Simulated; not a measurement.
# VAs, HSE06: a self-consistent calculation at fixed positions

Program: an electronic-structure code (development build), plane waves with its own PAW datasets. The cell is a known structure type with other elements put in, then strained and with its atoms displaced. It was generated, and needn't be a real material.

## Input

Lengths are in Å, energies in eV and positions fractional. Keys for the starting density, mixing and convergence are left out.

```yaml
crystal:
  lattice:
    - [3.21987, -0.065021, -0.01197]
    - [-1.666245, 2.881521, 0.040552]
    - [-0.011851, 0.039519, 3.139832]
  atoms:
    - { symbol: V, position: [0.060625, 0.091765, 0.960745] }
    - { symbol: As, position: [0.3158, 0.641283, 0.516247] }
kpoints:
  mp_grid: { grid: [4, 4, 4], shift: [0, 0, 0] }
magnetization:
  spin_polarized: false
scf:
  occupations: { method: fermi_dirac }
hamiltonian:
  pseudopotentials: { kind: paw }
  xc: hse06
basis:
  ecutwfc: 420
```

## Result

The hybrid ran on the mesh above. Its free energy and density were then corrected to a 6×6×6 mesh, by adding the change that a PBE run showed between the two meshes.

- Free energy: -7768.1401 eV per cell, -3884.0701 eV per atom (its zero depends on the PAW datasets)
- Valence electrons: 28
- k-points at the start of the run: 36
- Spin: not polarised

Electrons near each atom are the smooth valence density's integral over a sphere (radii in Å: V 1.40, As 1.40). The spheres may overlap, only waves up to 11 Å⁻¹ are summed, and the values aren't ionic charges.

| Atom | Electrons |
|---|---|
| V 1 | 12.75 |
| As 2 | 14.78 |

Long-wave Fourier components of the smooth valence density, as its integral over the cell times exp(-iG·r), in electrons:

| h k l | d, Å | Re | Im |
|---|---|---|---|
| 0 0 1 | 3.139 | -1.97 | 3.22 |
| 1 -1 0 | 2.850 | 3.45 | 10.2 |
| 0 1 0 | 2.847 | 0.51 | 3.11 |
| 1 0 0 | 2.755 | 3.44 | -11.6 |
| 0 1 1 | 2.135 | 9.91 | -8.34 |
| 1 -1 -1 | 2.130 | 10.2 | -6.71 |
| 1 -1 1 | 2.091 | 8.03 | -4.42 |
| 0 1 -1 | 2.083 | 9.20 | -9.55 |
| 1 0 1 | 2.077 | 9.53 | 5.69 |
| 1 0 -1 | 2.064 | 6.97 | 3.60 |
| 1 -2 0 | 1.664 | 8.82 | 1.83 |
| 2 -1 0 | 1.609 | 9.83 | -0.45 |
| 1 1 0 | 1.607 | 7.76 | -1.91 |
| 0 0 2 | 1.569 | 8.76 | 0.77 |

This state isn't known to be the ground state.
